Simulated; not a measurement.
# Ca2Al4Ge4, r2SCAN: a self-consistent calculation at fixed positions

Program: an electronic-structure code (development build), plane waves with its own PAW datasets. The cell is strained, with displaced atoms. It was generated, and needn't be a real material.

## Input

Lengths are in Å, energies in eV and positions fractional. Keys for the starting density, mixing and convergence are left out.

```yaml
crystal:
  lattice:
    - [6.319712, 3.622184, -0.075474]
    - [-2.052873, 3.529177, -0.00593]
    - [-0.059759, -0.046269, 7.037569]
  atoms:
    - { symbol: Ca, position: [0.003617, 0.996638, 0.001094] }
    - { symbol: Ca, position: [0.49975, 0.503818, 0.010237] }
    - { symbol: Al, position: [0.164493, 0.503069, 0.637136] }
    - { symbol: Al, position: [0.666191, 0.008097, 0.621399] }
    - { symbol: Al, position: [0.333421, 0.003968, 0.381743] }
    - { symbol: Al, position: [0.835367, 0.492734, 0.38084] }
    - { symbol: Ge, position: [0.159339, 0.518875, 0.258397] }
    - { symbol: Ge, position: [0.670548, 0.005641, 0.268389] }
    - { symbol: Ge, position: [0.338595, 0.992594, 0.741803] }
    - { symbol: Ge, position: [0.8298, 0.504398, 0.737004] }
kpoints:
  mp_grid: { grid: [3, 5, 3], shift: [0.0, 0.5, 0.5] }
magnetization:
  spin_polarized: false
scf:
  occupations: { method: fermi_dirac }
  lower_state_search: "off"
hamiltonian:
  pseudopotentials: { kind: paw }
  xc: r2scan
basis:
  ecutwfc: 500
```

## Result

- Free energy: -23021.2304 eV per cell, -2302.1230 eV per atom (its zero depends on the PAW datasets)
- Energy extrapolated to zero smearing: -23021.2233 eV per cell
- Valence electrons: 88
- k-points at the start of the run: 23
- Spin: not polarised

Electrons near each atom are the smooth valence density's integral over a sphere (radii in Å: Ca 1.40, Al 1.40, Ge 1.40). The spheres may overlap, only waves up to 11 Å⁻¹ are summed, and the values aren't ionic charges.

| Atom | Electrons |
|---|---|
| Ca 1 | 8.45 |
| Ca 2 | 8.45 |
| Al 3 | 2.16 |
| Al 4 | 2.24 |
| Al 5 | 2.16 |
| Al 6 | 2.25 |
| Ge 7 | 13.26 |
| Ge 8 | 13.31 |
| Ge 9 | 13.30 |
| Ge 10 | 13.30 |

Long-wave Fourier components of the smooth valence density, as its integral over the cell times exp(-iG·r), in electrons:

| h k l | d, Å | Re | Im |
|---|---|---|---|
| 1 0 0 | 7.283 | 0.22 | 0.62 |
| 0 0 1 | 7.036 | 7.16 | -0.38 |
| 1 0 -1 | 5.114 | 0.09 | -0.47 |
| 1 0 1 | 5.008 | 0.38 | -2.17 |
| 0 1 0 | 4.083 | 0.07 | 1.98 |
| 2 0 0 | 3.641 | -9.96 | -0.37 |
| 1 -1 0 | 3.571 | -12.4 | -1.02 |
| 1 1 0 | 3.551 | -9.09 | 0.49 |
| 0 1 -1 | 3.536 | -0.49 | -0.03 |
| 0 1 1 | 3.527 | -0.33 | 0.58 |
| 0 0 2 | 3.518 | -29.5 | -0.16 |
| 2 0 -1 | 3.262 | 48.5 | 0.67 |
| 2 0 1 | 3.207 | -19.6 | -0.67 |
| 1 -1 -1 | 3.194 | -18.0 | -1.03 |

This state isn't known to be the ground state.
